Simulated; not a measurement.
# La4Pb2Zn10, r2SCAN: a self-consistent calculation at fixed positions

Program: an electronic-structure code (development build), plane waves with its own PAW datasets. The cell is disordered. It was generated, and needn't be a real material.

## Input

Lengths are in Å, energies in eV and positions fractional. Keys for the starting density, mixing and convergence are left out.

```yaml
crystal:
  lattice:
    - [7.361799, -1.255754, -0.589002]
    - [0.414525, 8.838211, -0.117906]
    - [1.205063, 1.044381, 5.915359]
  atoms:
    - { symbol: La, position: [0.705718, 0.122659, 0.673859] }
    - { symbol: La, position: [0.267961, 0.184432, 0.901394] }
    - { symbol: La, position: [0.234594, 0.663352, 0.964791] }
    - { symbol: La, position: [0.06062, 0.784472, 0.459327] }
    - { symbol: Pb, position: [0.648206, 0.21162, 0.155604] }
    - { symbol: Pb, position: [0.404411, 0.410659, 0.284288] }
    - { symbol: Zn, position: [0.4855, 0.927556, 0.095443] }
    - { symbol: Zn, position: [0.06881, 0.339392, 0.521554] }
    - { symbol: Zn, position: [0.794914, 0.60834, 0.174336] }
    - { symbol: Zn, position: [0.825923, 0.509357, 0.783033] }
    - { symbol: Zn, position: [0.699087, 0.764114, 0.815278] }
    - { symbol: Zn, position: [0.270381, 0.110234, 0.42455] }
    - { symbol: Zn, position: [0.934032, 0.913355, 0.006976] }
    - { symbol: Zn, position: [0.51236, 0.543511, 0.653729] }
    - { symbol: Zn, position: [0.959833, 0.107728, 0.272744] }
    - { symbol: Zn, position: [0.679258, 0.857159, 0.40068] }
kpoints:
  mp_grid: { grid: [3, 2, 3], shift: [0.0, 0.0, 0.5] }
magnetization:
  spin_polarized: false
scf:
  occupations: { method: gaussian, width: 0.0452 }
  lower_state_search: "off"
hamiltonian:
  pseudopotentials: { kind: paw }
  xc: r2scan
basis:
  ecutwfc: 500
```

## Result

- Free energy: -82156.9220 eV per cell, -5134.8076 eV per atom (its zero depends on the PAW datasets)
- Energy extrapolated to zero smearing: -82156.9155 eV per cell
- Valence electrons: 192
- k-points at the start of the run: 10
- Spin: not polarised

Electrons near each atom are the smooth valence density's integral over a sphere (radii in Å: La 1.40, Pb 1.40, Zn 1.40). The spheres may overlap, only waves up to 11 Å⁻¹ are summed, and the values aren't ionic charges.

| Atom | Electrons |
|---|---|
| La 1 | 8.28 |
| La 2 | 8.22 |
| La 3 | 8.18 |
| La 4 | 8.24 |
| Pb 5 | 12.25 |
| Pb 6 | 12.21 |
| Zn 7 | 11.28 |
| Zn 8 | 11.13 |
| Zn 9 | 11.09 |
| Zn 10 | 11.16 |
| Zn 11 | 11.37 |
| Zn 12 | 11.30 |
| Zn 13 | 11.29 |
| Zn 14 | 11.14 |
| Zn 15 | 11.38 |
| Zn 16 | 11.24 |

Long-wave Fourier components of the smooth valence density, as its integral over the cell times exp(-iG·r), in electrons:

| h k l | d, Å | Re | Im |
|---|---|---|---|
| 0 1 0 | 8.642 | 8.53 | 0.84 |
| 1 0 0 | 7.391 | -4.47 | 23.2 |
| 1 -1 0 | 6.043 | 28.9 | 0.30 |
| 0 0 1 | 6.003 | 1.41 | -16.7 |
| 0 1 1 | 5.405 | -6.07 | -5.08 |
| 1 1 0 | 5.270 | -16.2 | 1.12 |
| 1 0 1 | 4.936 | -11.6 | 12.4 |
| 0 1 -1 | 4.562 | 19.8 | 35.2 |
| 1 0 -1 | 4.425 | 1.07 | 11.1 |
| 1 1 1 | 4.393 | 16.7 | 2.06 |
| 1 -1 -1 | 4.334 | -10.9 | -10.2 |
| 0 2 0 | 4.321 | 1.56 | -8.04 |
| 1 -1 1 | 4.187 | -12.1 | -14.2 |
| 1 -2 0 | 3.976 | -6.06 | 4.45 |

This state isn't known to be the ground state.
